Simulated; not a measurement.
# CoI2InNaS2, r2SCAN: a self-consistent calculation at fixed positions

Program: an electronic-structure code (development build), plane waves with its own PAW datasets. The cell is a stack of two films. It was generated, and needn't be a real material.

## Input

Lengths are in Å, energies in eV and positions fractional. Keys for the starting density, mixing and convergence are left out.

```yaml
crystal:
  lattice:
    - [3.918521, -0.009134, -0.010968]
    - [1.967168, -3.401516, -0.013911]
    - [-0.039522, 0.035066, 14.112318]
  atoms:
    - { symbol: Co, position: [0.742782, 0.506873, 0.285372] }
    - { symbol: I, position: [0.029552, 0.86954, 0.364919] }
    - { symbol: I, position: [0.391353, 0.181606, 0.10311] }
    - { symbol: In, position: [0.39673, 0.407877, 0.674134] }
    - { symbol: Na, position: [0.907772, 0.638723, 0.925735] }
    - { symbol: S, position: [0.820035, 0.677839, 0.598735] }
    - { symbol: S, position: [0.028271, 0.127035, 0.777185] }
kpoints:
  mp_grid: { grid: [5, 5, 2], shift: [0.0, 0.5, 0.5] }
magnetization:
  spin_polarized: true
scf:
  occupations: { method: fermi_dirac }
hamiltonian:
  pseudopotentials: { kind: paw }
  xc: r2scan
basis:
  ecutwfc: 500
```

## Result

- Free energy: -29102.3865 eV per cell, -4157.4838 eV per atom (its zero depends on the PAW datasets)
- Energy extrapolated to zero smearing: -29102.3229 eV per cell
- Valence electrons: 85
- k-points at the start of the run: 25
- Spin: collinear
- Total spin moment of the cell: about 2.8 μB

Electrons near each atom are the smooth valence density's integral over a sphere (radii in Å: Co 1.39, I 1.40, In 1.40, Na 1.40, S 1.32). The spheres may overlap, only waves up to 11 Å⁻¹ are summed, and the values aren't ionic charges. The spin moments are the program's own, from other spheres that don't overlap.

| Atom | Electrons | Spin moment, μB |
|---|---|---|
| Co 1 | 16.24 | 2.21 |
| I 2 | 15.25 | 0.09 |
| I 3 | 15.08 | 0.07 |
| In 4 | 11.55 | 0.00 |
| Na 5 | 8.20 | 0.00 |
| S 6 | 5.46 | 0.07 |
| S 7 | 5.33 | 0.07 |

Long-wave Fourier components of the smooth valence density, as its integral over the cell times exp(-iG·r), in electrons:

| h k l | d, Å | Re | Im |
|---|---|---|---|
| 0 0 1 | 14.112 | -3.07 | -14.4 |
| 0 0 2 | 7.056 | -17.1 | 1.25 |
| 0 0 3 | 4.704 | 25.5 | -2.18 |
| 0 0 4 | 3.528 | -17.4 | -9.04 |
| 1 1 0 | 3.401 | -6.33 | 5.40 |
| 0 1 0 | 3.397 | -11.5 | -0.06 |
| 1 0 0 | 3.388 | 5.60 | 5.30 |
| 1 1 -1 | 3.312 | -7.94 | 1.74 |
| 0 1 -1 | 3.306 | -0.44 | -6.94 |
| 1 1 1 | 3.301 | -28.0 | -1.01 |
| 0 1 1 | 3.299 | 4.95 | -11.5 |
| 1 0 -1 | 3.296 | -14.7 | -2.18 |
| 1 0 1 | 3.292 | 2.44 | -5.56 |
| 1 1 -2 | 3.073 | -20.3 | -2.06 |

This state isn't known to be the ground state.
